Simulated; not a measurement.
# Cr2F2Cl2, a composed functional +U: a self-consistent calculation at fixed positions

Program: an electronic-structure code (development build), plane waves with its own PAW datasets. The cell is a known structure type with other elements put in, at an estimated volume. It was generated, and needn't be a real material.

## Input

Lengths are in Å, energies in eV and positions fractional. Keys for the starting density, mixing and convergence are left out.

```yaml
crystal:
  lattice:
    - [3.786135, 0.0, 0.0]
    - [0.0, 3.167691, 0.0]
    - [0.0, 0.0, 8.193655]
  atoms:
    - { symbol: Cr, position: [0.25, 0.25, 0.102] }
    - { symbol: Cr, position: [0.75, 0.75, 0.898] }
    - { symbol: F, position: [0.25, 0.75, 0.965] }
    - { symbol: F, position: [0.75, 0.25, 0.035] }
    - { symbol: Cl, position: [0.25, 0.75, 0.32] }
    - { symbol: Cl, position: [0.75, 0.25, 0.68] }
kpoints:
  mp_grid: { grid: [5, 6, 3], shift: [0.5, 0.5, 0.0] }
magnetization:
  spin_polarized: false
scf:
  occupations: { method: fermi_dirac }
  lower_state_search: "off"
hamiltonian:
  pseudopotentials: { kind: paw }
  xc:
    exchange: { pbe: { weight: 1.0, kappa: 1.036, mu: 0.2154 } }
    correlation: pbesol
  hubbard: { projectors: atomic, sites: [{ species: Cr, l: d, u_eff: 5.27 }] }
basis:
  ecutwfc: 420
```

## Result

- Free energy: -10542.7552 eV per cell, -1757.1259 eV per atom (its zero depends on the PAW datasets)
- Energy extrapolated to zero smearing: -10542.7552 eV per cell
- Valence electrons: 56
- k-points at the start of the run: 18
- Spin: not polarised

Electrons near each atom are the smooth valence density's integral over a sphere (radii in Å: Cr 1.40, F 0.96, Cl 1.28). The spheres may overlap, only waves up to 11 Å⁻¹ are summed, and the values aren't ionic charges.

| Atom | Electrons |
|---|---|
| Cr 1 | 13.93 |
| Cr 2 | 13.93 |
| F 3 | 6.90 |
| F 4 | 6.90 |
| Cl 5 | 6.27 |
| Cl 6 | 6.27 |

Eigenvalues of the Hubbard occupation matrices (for one spin):

- Cr 1 3d: 0.13 0.23 0.33 0.99 0.99
- Cr 2 3d: 0.13 0.23 0.33 0.99 0.99

Long-wave Fourier components of the smooth valence density, as its integral over the cell times exp(-iG·r), in electrons:

| h k l | d, Å | Re | Im |
|---|---|---|---|
| 0 0 1 | 8.194 | 28.5 | 0.00 |
| 0 0 2 | 4.097 | 11.0 | 0.00 |
| 1 0 1 | 3.437 | -17.2 | 0.00 |
| 1 0 -1 | 3.437 | 17.2 | 0.00 |
| 0 1 1 | 2.955 | -6.96 | 0.00 |
| 0 1 -1 | 2.955 | 6.96 | 0.00 |
| 1 0 2 | 2.781 | -8.08 | 0.00 |
| 1 0 -2 | 2.781 | 8.08 | 0.00 |
| 0 0 3 | 2.731 | 7.95 | 0.00 |
| 0 1 2 | 2.506 | -23.7 | 0.00 |
| 0 1 -2 | 2.506 | 23.7 | 0.00 |
| 1 1 0 | 2.429 | -1.88 | 0.00 |
| 1 -1 0 | 2.429 | 1.88 | 0.00 |
| 1 1 1 | 2.329 | -5.31 | 0.00 |

This state isn't known to be the ground state.
